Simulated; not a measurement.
# TmGe, r2SCAN: a self-consistent calculation at fixed positions

Program: an electronic-structure code (development build), plane waves with its own PAW datasets. The cell is a known structure type with other elements put in, at an estimated volume. It was generated, and needn't be a real material.

## Input

Lengths are in Å, energies in eV and positions fractional. Keys for the starting density, mixing and convergence are left out.

```yaml
crystal:
  lattice:
    - [0.0, 2.815005, 2.815005]
    - [2.815005, 0.0, 2.815005]
    - [2.815005, 2.815005, 0.0]
  atoms:
    - { symbol: Tm, position: [0.0, 0.0, 0.0] }
    - { symbol: Ge, position: [0.5, 0.5, 0.5] }
kpoints:
  mp_grid: { grid: [6, 6, 6], shift: [0.0, 0.0, 0.0] }
magnetization:
  spin_polarized: false
scf:
  occupations: { method: fermi_dirac, width: 0.1314 }
  lower_state_search: standard
hamiltonian:
  pseudopotentials: { kind: paw }
  xc: r2scan
basis:
  ecutwfc: 500
```

## Result

- Free energy: -17225.8424 eV per cell, -8612.9212 eV per atom (its zero depends on the PAW datasets)
- Energy extrapolated to zero smearing: -17225.5929 eV per cell
- Valence electrons: 37
- k-points at the start of the run: 16
- Spin: not polarised

Electrons near each atom are the smooth valence density's integral over a sphere (radii in Å: Tm 1.40, Ge 1.40). The spheres may overlap, only waves up to 11 Å⁻¹ are summed, and the values aren't ionic charges.

| Atom | Electrons |
|---|---|
| Tm 1 | 20.90 |
| Ge 2 | 13.05 |

Long-wave Fourier components of the smooth valence density, as the integral over the cell of the density times exp(-iG·r), in electrons:

| h k l | d, Å | Re | Im |
|---|---|---|---|
| 0 1 0 | 3.251 | 6.28 | 0.00 |
| 1 0 0 | 3.251 | 6.28 | 0.00 |
| 0 0 1 | 3.251 | 6.28 | 0.00 |
| 1 1 1 | 3.251 | 6.28 | 0.00 |
| 0 1 1 | 2.815 | 24.5 | 0.00 |
| 1 0 1 | 2.815 | 24.5 | 0.00 |
| 1 1 0 | 2.815 | 24.5 | 0.00 |
| 1 -1 0 | 1.990 | 18.8 | 0.00 |
| 0 1 -1 | 1.990 | 18.8 | 0.00 |
| 1 0 -1 | 1.990 | 18.8 | 0.00 |
| 1 2 1 | 1.990 | 18.8 | 0.00 |
| 2 1 1 | 1.990 | 18.8 | 0.00 |
| 1 1 2 | 1.990 | 18.8 | 0.00 |
| 0 1 2 | 1.698 | 3.39 | 0.00 |

This state isn't known to be the ground state. Spin polarisation was switched off, and a magnetic state may lie much lower.
